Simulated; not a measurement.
# BiKO6Li6, PBE: a self-consistent calculation at fixed positions

Program: an electronic-structure code (development build), plane waves with its own PAW datasets. The cell matches entry 1559515 of the Crystallography Open Database, at 1.049 times its volume per atom.

## Input

Lengths are in Å, energies in eV and positions fractional. Keys for the starting density, mixing and convergence are left out.

```yaml
crystal:
  lattice:
    - [4.275066, 2.468211, 2.47008]
    - [-4.275066, 2.468211, 2.47008]
    - [0.0, -4.936421, 2.47008]
  atoms:
    - { symbol: Bi, position: [0.0, 0.0, 0.0] }
    - { symbol: K, position: [0.5, 0.5, 0.5] }
    - { symbol: O, position: [0.2781, 0.9103, 0.2781] }
    - { symbol: O, position: [0.2781, 0.2781, 0.9103] }
    - { symbol: O, position: [0.9103, 0.2781, 0.2781] }
    - { symbol: O, position: [0.7219, 0.0897, 0.7219] }
    - { symbol: O, position: [0.0897, 0.7219, 0.7219] }
    - { symbol: O, position: [0.7219, 0.7219, 0.0897] }
    - { symbol: Li, position: [0.6549, 0.3451, 0.0] }
    - { symbol: Li, position: [0.0, 0.6549, 0.3451] }
    - { symbol: Li, position: [0.3451, 0.0, 0.6549] }
    - { symbol: Li, position: [0.3451, 0.6549, 0.0] }
    - { symbol: Li, position: [0.0, 0.3451, 0.6549] }
    - { symbol: Li, position: [0.6549, 0.0, 0.3451] }
kpoints:
  mp_grid: { grid: [4, 4, 4], shift: [0.0, 0.0, 0.0] }
magnetization:
  spin_polarized: false
scf:
  occupations: { method: fermi_dirac }
  lower_state_search: "off"
hamiltonian:
  pseudopotentials: { kind: paw }
  xc: pbe
basis:
  ecutwfc: 420
```

## Result

- Free energy: -18575.9201 eV per cell, -1326.8514 eV per atom (its zero depends on the PAW datasets)
- Energy extrapolated to zero smearing: -18575.9201 eV per cell
- Valence electrons: 78
- k-points at the start of the run: 13
- Spin: not polarised

Electrons near each atom are the smooth valence density's integral over a sphere (radii in Å: Bi 1.40, K 1.40, O 0.95, Li 1.40). The spheres may overlap, only waves up to 11 Å⁻¹ are summed, and the values aren't ionic charges.

| Atom | Electrons |
|---|---|
| Bi 1 | 13.01 |
| K 2 | 7.85 |
| O 3 | 5.67 |
| O 4 | 5.67 |
| O 5 | 5.67 |
| O 6 | 5.67 |
| O 7 | 5.67 |
| O 8 | 5.67 |
| Li 9 | 3.61 |
| Li 10 | 3.61 |
| Li 11 | 3.61 |
| Li 12 | 3.61 |
| Li 13 | 3.61 |
| Li 14 | 3.61 |

Long-wave Fourier components of the smooth valence density, as its integral over the cell times exp(-iG·r), in electrons:

| h k l | d, Å | Re | Im |
|---|---|---|---|
| 0 0 1 | 5.238 | 9.46 | 0.00 |
| 0 1 0 | 5.238 | 9.46 | 0.00 |
| 1 0 0 | 5.238 | 9.46 | 0.00 |
| 1 -1 0 | 4.275 | 6.34 | 0.00 |
| 0 1 -1 | 4.275 | 6.34 | 0.00 |
| 1 0 -1 | 4.275 | 6.34 | 0.00 |
| 0 1 1 | 3.313 | 11.7 | 0.00 |
| 1 0 1 | 3.313 | 11.7 | 0.00 |
| 1 1 0 | 3.313 | 11.7 | 0.00 |
| 1 -1 1 | 3.312 | 14.6 | 0.00 |
| 1 -1 -1 | 3.312 | 14.6 | 0.00 |
| 1 1 -1 | 3.312 | 14.6 | 0.00 |
| 0 0 2 | 2.619 | 0.07 | 0.00 |
| 0 2 0 | 2.619 | 0.07 | 0.00 |

This state isn't known to be the ground state.
